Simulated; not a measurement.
# Cu2As2Mn2, a composed functional: a self-consistent calculation at fixed positions

Program: an electronic-structure code (development build), plane waves with its own PAW datasets. The cell is a known structure type with other elements put in, at an estimated volume. It was generated, and needn't be a real material.

## Input

Lengths are in Å, energies in eV and positions fractional. Keys for the starting density, mixing and convergence are left out.

```yaml
crystal:
  lattice:
    - [3.75878887, 0.0, 0.0]
    - [0.0, 3.75878887, 0.0]
    - [0.0, 0.0, 6.0201478]
  atoms:
    - { symbol: Cu, position: [0.0, 0.0, 0.0] }
    - { symbol: Cu, position: [0.5, 0.5, 0.0] }
    - { symbol: As, position: [0.0, 0.5, 0.746] }
    - { symbol: As, position: [0.5, 0.0, 0.254] }
    - { symbol: Mn, position: [0.0, 0.5, 0.3293] }
    - { symbol: Mn, position: [0.5, 0.0, 0.6707] }
kpoints:
  mp_grid: { grid: [5, 5, 3], shift: [0.0, 0.0, 0.0] }
magnetization:
  spin_polarized: false
scf:
  occupations: { method: fermi_dirac }
  lower_state_search: "off"
hamiltonian:
  pseudopotentials: { kind: paw }
  xc: { exchange: r2scan, correlation: pbe }
basis:
  ecutwfc: 500
```

## Result

- Free energy: -30793.2208 eV per cell, -5132.2035 eV per atom (its zero depends on the PAW datasets)
- Energy extrapolated to zero smearing: -30793.0894 eV per cell
- Valence electrons: 98
- k-points at the start of the run: 12
- Spin: not polarised

Electrons near each atom are the smooth valence density's integral over a sphere (radii in Å: Cu 1.40, As 1.40, Mn 1.40). The spheres may overlap, only waves up to 11 Å⁻¹ are summed, and the values aren't ionic charges.

| Atom | Electrons |
|---|---|
| Cu 1 | 19.03 |
| Cu 2 | 19.03 |
| As 3 | 14.39 |
| As 4 | 14.39 |
| Mn 5 | 14.27 |
| Mn 6 | 14.27 |

Long-wave Fourier components of the smooth valence density, as its integral over the cell times exp(-iG·r), in electrons:

| h k l | d, Å | Re | Im |
|---|---|---|---|
| 0 0 1 | 6.020 | 21.6 | 0.00 |
| 0 1 1 | 3.188 | 0.00 | -1.92 |
| 0 1 -1 | 3.188 | 0.00 | 1.92 |
| 1 0 1 | 3.188 | 0.00 | 1.92 |
| 1 0 -1 | 3.188 | 0.00 | -1.92 |
| 0 0 2 | 3.010 | -2.25 | 0.00 |
| 1 1 0 | 2.658 | -10.1 | 0.00 |
| 1 -1 0 | 2.658 | -10.1 | 0.00 |
| 1 1 1 | 2.431 | 35.1 | 0.00 |
| 1 1 -1 | 2.431 | 35.1 | 0.00 |
| 1 -1 1 | 2.431 | 35.1 | 0.00 |
| 1 -1 -1 | 2.431 | 35.1 | 0.00 |
| 0 1 2 | 2.349 | 0.00 | -13.7 |
| 0 1 -2 | 2.349 | 0.00 | 13.7 |

This state isn't known to be the ground state.
